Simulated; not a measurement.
# O2CoLi, BLYP: a self-consistent calculation at fixed positions

Program: an electronic-structure code (development build), plane waves with its own PAW datasets. The cell matches entry 1533825 of the Crystallography Open Database, at 1.023 times its volume per atom.

## Input

Lengths are in Å, energies in eV and positions fractional. Keys for the starting density, mixing and convergence are left out.

```yaml
crystal:
  lattice:
    - [1.417781, 2.455662, 0.0]
    - [-1.417781, 2.455662, 0.0]
    - [0.0, -1.637108, 4.718549]
  atoms:
    - { symbol: O, position: [0.2268, 0.2268, 0.6804] }
    - { symbol: O, position: [0.7732, 0.7732, 0.3196] }
    - { symbol: Co, position: [0.0, 0.0, 0.0] }
    - { symbol: Li, position: [0.5, 0.5, 0.5] }
kpoints:
  mp_grid: { grid: [7, 7, 4], shift: [0.5, 0.5, 0.5] }
magnetization:
  spin_polarized: false
scf:
  occupations: { method: cold, width: 0.2056 }
  lower_state_search: "off"
hamiltonian:
  pseudopotentials: { kind: paw }
  xc: blyp
basis:
  ecutwfc: 420
```

## Result

- Free energy: -6475.9970 eV per cell, -1618.9993 eV per atom (its zero depends on the PAW datasets)
- Energy extrapolated to zero smearing: -6476.0125 eV per cell
- Valence electrons: 32
- k-points at the start of the run: 56
- Spin: not polarised

Electrons near each atom are the smooth valence density's integral over a sphere (radii in Å: O 0.95, Co 1.39, Li 1.40). The spheres may overlap, only waves up to 11 Å⁻¹ are summed, and the values aren't ionic charges.

| Atom | Electrons |
|---|---|
| O 1 | 5.57 |
| O 2 | 5.57 |
| Co 3 | 16.25 |
| Li 4 | 5.44 |

Long-wave Fourier components of the smooth valence density, as its integral over the cell times exp(-iG·r), in electrons:

| h k l | d, Å | Re | Im |
|---|---|---|---|
| 0 0 1 | 4.718 | 7.78 | 0.00 |
| 0 1 0 | 2.420 | 10.4 | 0.00 |
| 1 0 0 | 2.420 | 10.4 | 0.00 |
| 1 1 -1 | 2.420 | 10.4 | 0.00 |
| 0 0 2 | 2.359 | 7.88 | 0.00 |
| 0 1 -1 | 2.320 | 5.54 | 0.00 |
| 1 0 -1 | 2.320 | 5.54 | 0.00 |
| 1 1 0 | 2.320 | 5.54 | 0.00 |
| 1 1 -2 | 2.018 | 16.2 | 0.00 |
| 0 1 1 | 2.018 | 16.2 | 0.00 |
| 1 0 1 | 2.018 | 16.2 | 0.00 |
| 0 1 -2 | 1.855 | 11.1 | 0.00 |
| 1 0 -2 | 1.855 | 11.1 | 0.00 |
| 1 1 1 | 1.855 | 11.1 | 0.00 |

This state isn't known to be the ground state.
